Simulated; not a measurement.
# Pb4Fe3O8Br, PBE: a self-consistent calculation at fixed positions

Program: an electronic-structure code (development build), plane waves with its own PAW datasets. The cell is a known structure type with other elements put in, then strained and with its atoms displaced. It was generated, and needn't be a real material.

## Input

Lengths are in Å, energies in eV and positions fractional. Keys for the starting density, mixing and convergence are left out.

```yaml
crystal:
  lattice:
    - [3.785429, -0.047773, 0.08563]
    - [-0.047773, 3.823797, -0.058439]
    - [0.334437, -0.22824, 15.193501]
  atoms:
    - { symbol: Pb, position: [0.001129, 0.987832, 8.2e-05] }
    - { symbol: Pb, position: [0.038094, 0.999944, 0.230636] }
    - { symbol: Pb, position: [0.993678, 0.013868, 0.504801] }
    - { symbol: Pb, position: [0.985827, 0.00933, 0.744103] }
    - { symbol: Fe, position: [0.518799, 0.515631, 0.361221] }
    - { symbol: Fe, position: [0.48591, 0.537931, 0.624928] }
    - { symbol: Fe, position: [0.481524, 0.507291, 0.873659] }
    - { symbol: O, position: [0.470302, 0.999612, 0.342448] }
    - { symbol: O, position: [0.98601, 0.513952, 0.348439] }
    - { symbol: O, position: [0.481871, 0.505561, 0.475924] }
    - { symbol: O, position: [0.473741, 0.993652, 0.611415] }
    - { symbol: O, position: [0.010054, 0.502555, 0.603982] }
    - { symbol: O, position: [0.508296, 0.498208, 0.746496] }
    - { symbol: O, position: [0.470627, 0.046137, 0.907692] }
    - { symbol: O, position: [0.004108, 0.520068, 0.913675] }
    - { symbol: Br, position: [0.486841, 0.494156, 0.117588] }
kpoints:
  mp_grid: { grid: [5, 5, 2], shift: [0.0, 0.5, 0.0] }
magnetization:
  spin_polarized: false
scf:
  occupations: { method: fermi_dirac }
  lower_state_search: "off"
hamiltonian:
  pseudopotentials: { kind: paw }
  xc: pbe
basis:
  ecutwfc: 420
```

## Result

- Free energy: -68383.3917 eV per cell, -4273.9620 eV per atom (its zero depends on the PAW datasets)
- Energy extrapolated to zero smearing: -68383.1252 eV per cell
- Valence electrons: 159
- k-points at the start of the run: 26
- Spin: not polarised

Electrons near each atom are the smooth valence density's integral over a sphere (radii in Å: Pb 1.40, Fe 1.40, O 0.95, Br 1.40). The spheres may overlap, only waves up to 11 Å⁻¹ are summed, and the values aren't ionic charges.

| Atom | Electrons |
|---|---|
| Pb 1 | 12.07 |
| Pb 2 | 11.87 |
| Pb 3 | 11.88 |
| Pb 4 | 11.79 |
| Fe 5 | 17.01 |
| Fe 6 | 16.92 |
| Fe 7 | 16.37 |
| O 8 | 5.62 |
| O 9 | 5.65 |
| O 10 | 5.63 |
| O 11 | 5.71 |
| O 12 | 5.69 |
| O 13 | 5.65 |
| O 14 | 5.67 |
| O 15 | 5.68 |
| Br 16 | 6.14 |

Long-wave Fourier components of the smooth valence density, as its integral over the cell times exp(-iG·r), in electrons:

| h k l | d, Å | Re | Im |
|---|---|---|---|
| 0 0 1 | 15.177 | -16.0 | 15.2 |
| 0 0 2 | 7.588 | 1.29 | 15.4 |
| 0 0 3 | 5.059 | 15.7 | 18.9 |
| 0 1 0 | 3.822 | -15.3 | 4.07 |
| 0 0 4 | 3.794 | -19.7 | -0.86 |
| 1 0 0 | 3.782 | -15.3 | -5.43 |
| 0 1 -1 | 3.732 | 11.2 | 6.87 |
| 1 0 1 | 3.708 | 11.1 | -10.9 |
| 0 1 1 | 3.680 | 10.4 | -11.7 |
| 1 0 -1 | 3.632 | 10.3 | 8.25 |
| 0 1 -2 | 3.454 | -0.20 | 13.3 |
| 1 0 2 | 3.446 | 2.58 | -12.5 |
| 0 1 2 | 3.373 | 2.73 | -13.2 |
| 1 0 -2 | 3.327 | 5.15 | 12.5 |

This state isn't known to be the ground state.
